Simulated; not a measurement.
# BeCaP2S7, a composed functional: a self-consistent calculation at fixed positions

Program: an electronic-structure code (development build), plane waves with its own PAW datasets. The cell is a known structure type with other elements put in, at an estimated volume. It was generated, and needn't be a real material.

## Input

Lengths are in Å, energies in eV and positions fractional. Keys for the starting density, mixing and convergence are left out.

```yaml
crystal:
  lattice:
    - [4.172072, 4.696459, 0.0]
    - [4.172072, -4.696459, 0.0]
    - [0.857914, 0.0, -6.119127]
  atoms:
    - { symbol: Be, position: [0.5, 0.5, 0.0] }
    - { symbol: Ca, position: [0.0962, 0.9038, 0.5] }
    - { symbol: P, position: [0.0484, 0.3548, 0.9204] }
    - { symbol: P, position: [0.6452, 0.9516, 0.0796] }
    - { symbol: S, position: [0.8191, 0.4725, 0.769] }
    - { symbol: S, position: [0.5275, 0.1809, 0.231] }
    - { symbol: S, position: [0.5124, 0.8556, 0.8219] }
    - { symbol: S, position: [0.1444, 0.4876, 0.1781] }
    - { symbol: S, position: [0.3128, 0.3676, 0.7164] }
    - { symbol: S, position: [0.6324, 0.6872, 0.2836] }
    - { symbol: S, position: [0.9772, 0.0228, 0.0] }
kpoints:
  mp_grid: { grid: [3, 3, 3], shift: [0.0, 0.0, 0.0] }
magnetization:
  spin_polarized: false
scf:
  occupations: { method: fermi_dirac, width: 0.0115 }
  lower_state_search: "off"
hamiltonian:
  pseudopotentials: { kind: paw }
  xc: { exchange: r2scan, correlation: pbesol }
basis:
  ecutwfc: 500
```

## Result

- Free energy: -9809.3665 eV per cell, -891.7606 eV per atom (its zero depends on the PAW datasets)
- Energy extrapolated to zero smearing: -9809.3665 eV per cell
- Valence electrons: 64
- k-points at the start of the run: 10
- Spin: not polarised

Electrons near each atom are the smooth valence density's integral over a sphere (radii in Å: Be 1.31, Ca 1.40, P 1.39, S 1.32). The spheres may overlap, only waves up to 11 Å⁻¹ are summed, and the values aren't ionic charges.

| Atom | Electrons |
|---|---|
| Be 1 | 1.67 |
| Ca 2 | 8.10 |
| P 3 | 5.91 |
| P 4 | 5.91 |
| S 5 | 5.57 |
| S 6 | 5.57 |
| S 7 | 5.57 |
| S 8 | 5.57 |
| S 9 | 5.57 |
| S 10 | 5.57 |
| S 11 | 5.65 |

Long-wave Fourier components of the smooth valence density, as its integral over the cell times exp(-iG·r), in electrons:

| h k l | d, Å | Re | Im |
|---|---|---|---|
| 0 1 0 | 6.204 | 1.38 | 1.13 |
| 1 0 0 | 6.204 | 1.38 | -1.13 |
| 0 0 1 | 6.119 | 8.29 | 0.00 |
| 1 -1 0 | 4.697 | 3.83 | 3.27 |
| 0 1 1 | 4.603 | 0.18 | -8.49 |
| 1 0 1 | 4.603 | 0.18 | 8.49 |
| 0 1 -1 | 4.146 | -3.81 | -1.97 |
| 1 0 -1 | 4.146 | -3.81 | 1.97 |
| 1 1 0 | 4.132 | -3.99 | 0.00 |
| 1 -1 1 | 3.726 | -3.11 | 12.2 |
| 1 -1 -1 | 3.726 | -3.11 | 12.2 |
| 1 1 1 | 3.669 | -0.73 | 0.00 |
| 1 1 -1 | 3.223 | -11.5 | 0.00 |
| 0 2 0 | 3.102 | 6.71 | 9.89 |

This state isn't known to be the ground state.
